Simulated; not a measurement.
# Ni4As4Te4, PBE: a self-consistent calculation at fixed positions

Program: an electronic-structure code (development build), plane waves with its own PAW datasets. The cell is a known structure type with other elements put in, then strained and with its atoms displaced. It was generated, and needn't be a real material.

## Input

Lengths are in Å, energies in eV and positions fractional. Keys for the starting density, mixing and convergence are left out.

```yaml
crystal:
  lattice:
    - [6.085736, 0.029141, -0.004051]
    - [0.029141, 6.194332, -0.030012]
    - [-0.004051, -0.030012, 6.164342]
  atoms:
    - { symbol: Ni, position: [0.022812, 0.016631, 0.994264] }
    - { symbol: Ni, position: [0.466805, 0.01441, 0.492052] }
    - { symbol: Ni, position: [0.513255, 0.503758, 0.012058] }
    - { symbol: Ni, position: [0.013095, 0.517138, 0.5033] }
    - { symbol: As, position: [0.605635, 0.624174, 0.602167] }
    - { symbol: As, position: [0.888312, 0.383389, 0.147443] }
    - { symbol: As, position: [0.149173, 0.884453, 0.413066] }
    - { symbol: As, position: [0.374102, 0.129103, 0.876308] }
    - { symbol: Te, position: [0.35609, 0.383793, 0.393703] }
    - { symbol: Te, position: [0.131184, 0.621314, 0.895931] }
    - { symbol: Te, position: [0.858426, 0.10306, 0.645107] }
    - { symbol: Te, position: [0.631868, 0.857431, 0.153374] }
kpoints:
  mp_grid: { grid: [3, 3, 3], shift: [0.5, 0.0, 0.5] }
magnetization:
  spin_polarized: false
scf:
  occupations: { method: fermi_dirac }
  lower_state_search: "off"
hamiltonian:
  pseudopotentials: { kind: paw }
  xc: pbe
basis:
  ecutwfc: 420
```

## Result

- Free energy: -70704.1144 eV per cell, -5892.0095 eV per atom (its zero depends on the PAW datasets)
- Energy extrapolated to zero smearing: -70704.0145 eV per cell
- Valence electrons: 196
- k-points at the start of the run: 14
- Spin: not polarised

Electrons near each atom are the smooth valence density's integral over a sphere (radii in Å: Ni 1.38, As 1.40, Te 1.40). The spheres may overlap, only waves up to 11 Å⁻¹ are summed, and the values aren't ionic charges.

| Atom | Electrons |
|---|---|
| Ni 1 | 17.74 |
| Ni 2 | 18.10 |
| Ni 3 | 17.74 |
| Ni 4 | 17.84 |
| As 5 | 14.01 |
| As 6 | 13.99 |
| As 7 | 14.15 |
| As 8 | 13.93 |
| Te 9 | 14.30 |
| Te 10 | 14.18 |
| Te 11 | 14.14 |
| Te 12 | 14.14 |

Long-wave Fourier components of the smooth valence density, as its integral over the cell times exp(-iG·r), in electrons:

| h k l | d, Å | Re | Im |
|---|---|---|---|
| 0 1 0 | 6.194 | -0.91 | 1.34 |
| 0 0 1 | 6.164 | -5.03 | -1.98 |
| 1 0 0 | 6.085 | -1.39 | -9.29 |
| 0 1 -1 | 4.391 | -4.00 | -9.16 |
| 1 1 0 | 4.362 | -1.45 | -4.62 |
| 0 1 1 | 4.348 | 0.36 | 1.82 |
| 1 0 -1 | 4.333 | 1.43 | 2.01 |
| 1 0 1 | 4.328 | 5.81 | 6.47 |
| 1 -1 0 | 4.321 | 1.91 | -2.23 |
| 1 1 -1 | 3.574 | 32.9 | -9.74 |
| 1 -1 1 | 3.548 | 29.7 | 4.50 |
| 1 1 1 | 3.548 | 20.6 | 2.26 |
| 1 -1 -1 | 3.528 | 25.3 | 0.53 |
| 0 2 0 | 3.097 | 58.3 | -9.01 |

This state isn't known to be the ground state.
